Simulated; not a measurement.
# InBa2Cl6Na, a composed functional: a self-consistent calculation at fixed positions

Program: an electronic-structure code (development build), plane waves with its own PAW datasets. The cell is a known structure type with other elements put in, at an estimated volume, with no exact symmetry. It was generated, and needn't be a real material.

## Input

Lengths are in Å, energies in eV and positions fractional. Keys for the starting density, mixing and convergence are left out.

```yaml
crystal:
  lattice:
    - [0.04338672, 5.27906223, 5.11256221]
    - [5.09566717, 0.06779315, 5.08815476]
    - [5.11981496, 5.2788036, 0.04364535]
  atoms:
    - { symbol: In, position: [0.510423, 0.485835, 0.513062] }
    - { symbol: Ba, position: [0.280731, 0.234749, 0.239724] }
    - { symbol: Ba, position: [0.746634, 0.7472, 0.753251] }
    - { symbol: Cl, position: [0.746821, 0.255697, 0.263108] }
    - { symbol: Cl, position: [0.262015, 0.734613, 0.24606] }
    - { symbol: Cl, position: [0.274677, 0.74395, 0.742038] }
    - { symbol: Cl, position: [0.71394, 0.283712, 0.740376] }
    - { symbol: Cl, position: [0.259391, 0.250996, 0.755207] }
    - { symbol: Cl, position: [0.736449, 0.739983, 0.260532] }
    - { symbol: Na, position: [0.016111, 0.012501, 0.980211] }
kpoints:
  mp_grid: { grid: [3, 3, 3], shift: [0.0, 0.5, 0.0] }
magnetization:
  spin_polarized: false
scf:
  occupations: { method: fermi_dirac, width: 0.0302 }
  lower_state_search: "off"
hamiltonian:
  pseudopotentials: { kind: paw }
  xc: { exchange: rpbe, correlation: lyp }
basis:
  ecutwfc: 420
```

## Result

- Free energy: -25522.3710 eV per cell, -2552.2371 eV per atom (its zero depends on the PAW datasets)
- Energy extrapolated to zero smearing: -25522.3569 eV per cell
- Valence electrons: 84
- k-points at the start of the run: 14
- Spin: not polarised

Electrons near each atom are the smooth valence density's integral over a sphere (radii in Å: In 1.40, Ba 1.40, Cl 1.28, Na 1.40). The spheres may overlap, only waves up to 11 Å⁻¹ are summed, and the values aren't ionic charges.

| Atom | Electrons |
|---|---|
| In 1 | 11.87 |
| Ba 2 | 7.29 |
| Ba 3 | 7.29 |
| Cl 4 | 6.31 |
| Cl 5 | 6.26 |
| Cl 6 | 6.31 |
| Cl 7 | 6.38 |
| Cl 8 | 6.32 |
| Cl 9 | 6.31 |
| Na 10 | 8.46 |

Long-wave Fourier components of the smooth valence density, as its integral over the cell times exp(-iG·r), in electrons:

| h k l | d, Å | Re | Im |
|---|---|---|---|
| 1 1 1 | 5.988 | -3.92 | 0.13 |
| 1 0 0 | 5.922 | -8.09 | -0.13 |
| 0 0 1 | 5.921 | -3.45 | 1.83 |
| 0 1 0 | 5.885 | -4.94 | -1.39 |
| 1 0 1 | 5.244 | 16.8 | -3.19 |
| 0 1 1 | 5.086 | 16.8 | -0.82 |
| 1 1 0 | 5.078 | 16.7 | -1.78 |
| 1 1 2 | 3.675 | 16.2 | -1.13 |
| 2 1 1 | 3.672 | 16.1 | -5.64 |
| 1 -1 0 | 3.627 | 16.4 | -3.42 |
| 0 1 -1 | 3.624 | 16.0 | 0.68 |
| 1 2 1 | 3.600 | 15.9 | 0.35 |
| 1 0 -1 | 3.587 | 15.6 | -2.22 |
| 2 1 2 | 3.168 | -1.35 | 1.68 |

This state isn't known to be the ground state.
